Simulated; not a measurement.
# C2N2K2RuBeH3, a composed functional: a self-consistent calculation at fixed positions

Program: an electronic-structure code (development build), plane waves with its own PAW datasets. The cell is a stack of two films. It was generated, and needn't be a real material.

## Input

Lengths are in Å, energies in eV and positions fractional. Keys for the starting density, mixing and convergence are left out.

```yaml
crystal:
  lattice:
    - [3.495559, 0.012966, -0.069056]
    - [-0.093905, 3.423162, -0.019803]
    - [-0.25516, -0.081696, 12.614858]
  atoms:
    - { symbol: C, position: [0.375526, 0.132919, 0.079786] }
    - { symbol: C, position: [0.42605, 0.091788, 0.441128] }
    - { symbol: "N", position: [0.577745, 0.963898, 0.126379] }
    - { symbol: "N", position: [0.658888, 0.934559, 0.497508] }
    - { symbol: K, position: [0.965516, 0.475327, 0.291207] }
    - { symbol: K, position: [0.054672, 0.420247, 0.644125] }
    - { symbol: Ru, position: [0.280568, 0.85944, 0.912012] }
    - { symbol: Be, position: [0.798456, 0.400602, 0.814735] }
    - { symbol: H, position: [0.810587, 0.918181, 0.814827] }
    - { symbol: H, position: [0.761848, 0.359698, 0.918143] }
    - { symbol: H, position: [0.269455, 0.394441, 0.812043] }
kpoints:
  mp_grid: { grid: [5, 5, 2], shift: [0.5, 0.5, 0.5] }
magnetization:
  spin_polarized: true
scf:
  occupations: { method: gaussian, width: 0.1419 }
hamiltonian:
  pseudopotentials: { kind: paw }
  xc: { exchange: { pbe: 0.71, rpw86: 0.29 }, correlation: pbe }
basis:
  ecutwfc: 420
```

## Result

- Free energy: -10387.1891 eV per cell, -944.2899 eV per atom (its zero depends on the PAW datasets)
- Energy extrapolated to zero smearing: -10387.1785 eV per cell
- Valence electrons: 57
- k-points at the start of the run: 25
- Spin: collinear
- Total spin moment of the cell: about 1.3 μB

Electrons near each atom are the smooth valence density's integral over a sphere (radii in Å: C 1.06, N 1.02, K 1.40, Ru 1.40, Be 1.31, H 0.66). The spheres may overlap, only waves up to 11 Å⁻¹ are summed, and the values aren't ionic charges. The spin moments are the program's own, from other spheres that don't overlap.

| Atom | Electrons | Spin moment, μB |
|---|---|---|
| C 1 | 4.89 | 0.00 |
| C 2 | 4.42 | 0.00 |
| N 3 | 5.51 | 0.01 |
| N 4 | 5.23 | 0.00 |
| K 5 | 7.83 | 0.00 |
| K 6 | 7.95 | 0.03 |
| Ru 7 | 14.75 | 0.65 |
| Be 8 | 2.37 | 0.03 |
| H 9 | 0.63 | 0.00 |
| H 10 | 0.67 | 0.03 |
| H 11 | 0.65 | -0.01 |

Long-wave Fourier components of the smooth valence density, as its integral over the cell times exp(-iG·r), in electrons:

| h k l | d, Å | Re | Im |
|---|---|---|---|
| 0 0 1 | 12.607 | 6.42 | 3.73 |
| 0 0 2 | 6.303 | 5.21 | 7.12 |
| 0 0 3 | 4.202 | -1.73 | 10.2 |
| 1 0 0 | 3.493 | -0.14 | -8.04 |
| 0 1 0 | 3.423 | 6.24 | 2.51 |
| 1 0 -1 | 3.401 | -13.0 | -11.8 |
| 1 0 1 | 3.331 | 1.29 | -7.12 |
| 0 1 -1 | 3.314 | 11.1 | 6.74 |
| 0 1 1 | 3.293 | 4.91 | 6.81 |
| 0 0 4 | 3.152 | -9.31 | 5.01 |
| 1 0 -2 | 3.108 | -17.3 | -3.09 |
| 0 1 -2 | 3.024 | 21.2 | 0.62 |
| 1 0 2 | 3.004 | -4.18 | -4.15 |
| 0 1 2 | 2.992 | 5.70 | 7.39 |

This state isn't known to be the ground state.
